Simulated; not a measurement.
# Rh2TbGe2, r2SCAN: a self-consistent calculation at fixed positions

Program: an electronic-structure code (development build), plane waves with its own PAW datasets. The cell is a known structure type with other elements put in, at an estimated volume. It was generated, and needn't be a real material.

## Input

Lengths are in Å, energies in eV and positions fractional. Keys for the starting density, mixing and convergence are left out.

```yaml
crystal:
  lattice:
    - [0.0, 4.180772, 0.0]
    - [4.180772, 0.0, 0.0]
    - [2.090386, 2.090386, -4.892424]
  atoms:
    - { symbol: Rh, position: [0.75, 0.25, 0.5] }
    - { symbol: Rh, position: [0.25, 0.75, 0.5] }
    - { symbol: Tb, position: [0.0, 0.0, 0.0] }
    - { symbol: Ge, position: [0.369, 0.369, 0.262] }
    - { symbol: Ge, position: [0.631, 0.631, 0.738] }
kpoints:
  mp_grid: { grid: [5, 5, 4], shift: [0.0, 0.0, 0.5] }
magnetization:
  spin_polarized: false
scf:
  occupations: { method: fermi_dirac, width: 0.0372 }
  lower_state_search: standard
hamiltonian:
  pseudopotentials: { kind: paw }
  xc: r2scan
basis:
  ecutwfc: 500
```

## Result

- Free energy: -31392.1485 eV per cell, -6278.4297 eV per atom (its zero depends on the PAW datasets)
- Energy extrapolated to zero smearing: -31392.1364 eV per cell
- Valence electrons: 81
- k-points at the start of the run: 50 (the crystal's symmetry wasn't imposed)
- Spin: not polarised

Electrons near each atom are the smooth valence density's integral over a sphere (radii in Å: Rh 1.40, Tb 1.40, Ge 1.40). The spheres may overlap, only waves up to 11 Å⁻¹ are summed, and the values aren't ionic charges.

| Atom | Electrons |
|---|---|
| Rh 1 | 16.65 |
| Rh 2 | 16.65 |
| Tb 3 | 16.79 |
| Ge 4 | 13.58 |
| Ge 5 | 13.58 |

Long-wave Fourier components of the smooth valence density, as its integral over the cell times exp(-iG·r), in electrons:

| h k l | d, Å | Re | Im |
|---|---|---|---|
| 0 0 1 | 4.892 | -14.8 | 0.00 |
| 0 1 0 | 3.845 | -1.27 | 0.00 |
| 0 1 1 | 3.845 | -1.27 | 0.00 |
| 1 0 0 | 3.845 | -1.28 | 0.00 |
| 1 0 1 | 3.845 | -1.28 | 0.00 |
| 1 1 1 | 2.956 | 9.35 | 0.00 |
| 1 -1 0 | 2.956 | 9.35 | 0.00 |
| 0 1 2 | 2.572 | 23.9 | 0.00 |
| 0 1 -1 | 2.572 | 23.9 | 0.00 |
| 1 0 2 | 2.572 | 23.9 | 0.00 |
| 1 0 -1 | 2.572 | 23.9 | 0.00 |
| 1 1 0 | 2.530 | 26.9 | 0.00 |
| 1 1 2 | 2.530 | 26.9 | 0.00 |
| 1 -1 1 | 2.530 | 26.9 | 0.00 |

This state isn't known to be the ground state.
